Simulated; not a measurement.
# InAg, PBE: a self-consistent calculation at fixed positions

Program: an electronic-structure code (development build), plane waves with its own PAW datasets. The system is an isolated atom, molecule or cluster in a periodic box.

## Input

Lengths are in Å, energies in eV and positions fractional. Keys for the starting density, mixing and convergence are left out.

```yaml
crystal:
  lattice:
    - [9.76872, 0.0, 0.0]
    - [0.0, 10.890638, 0.0]
    - [0.0, 0.0, 10.091765]
  atoms:
    - { symbol: In, position: [0.622375, 0.936511, 0.090998] }
    - { symbol: Ag, position: [0.436048, 0.802215, 0.231684] }
kpoints:
  mp_grid: { grid: [1, 1, 1], shift: [0.0, 0.0, 0.0] }
magnetization:
  spin_polarized: false
scf:
  occupations: { method: fermi_dirac }
  lower_state_search: "off"
hamiltonian:
  pseudopotentials: { kind: paw }
  xc: pbe
basis:
  ecutwfc: 420
```

## Result

- Free energy: -13185.6216 eV per cell, -6592.8108 eV per atom (its zero depends on the PAW datasets)
- Energy extrapolated to zero smearing: -13185.6204 eV per cell
- Valence electrons: 32
- k-points at the start of the run: 1
- Spin: not polarised

Electrons near each atom are the smooth valence density's integral over a sphere (radii in Å: In 1.40, Ag 1.40). The spheres may overlap, only waves up to 11 Å⁻¹ are summed, and the values aren't ionic charges.

| Atom | Electrons |
|---|---|
| In 1 | 11.27 |
| Ag 2 | 17.95 |

Long-wave Fourier components of the smooth valence density, as its integral over the cell times exp(-iG·r), in electrons:

| h k l | d, Å | Re | Im |
|---|---|---|---|
| 0 1 0 | 10.891 | 17.2 | 22.2 |
| 0 0 1 | 10.092 | 12.3 | -24.8 |
| 1 0 0 | 9.769 | -25.5 | 1.22 |
| 0 1 1 | 7.402 | 28.7 | -5.74 |
| 0 1 -1 | 7.402 | -9.53 | 17.1 |
| 1 1 0 | 7.272 | -9.33 | -13.5 |
| 1 -1 0 | 7.272 | -16.3 | 23.8 |
| 1 0 1 | 7.019 | -11.3 | 26.4 |
| 1 0 -1 | 7.019 | -6.12 | -14.7 |
| 1 1 1 | 5.900 | -23.1 | 5.71 |
| 1 1 -1 | 5.900 | 6.62 | -2.88 |
| 1 -1 1 | 5.900 | 13.1 | 23.5 |
| 1 -1 -1 | 5.900 | -22.9 | -3.61 |
| 0 2 0 | 5.445 | -5.72 | 17.8 |

This state isn't known to be the ground state.
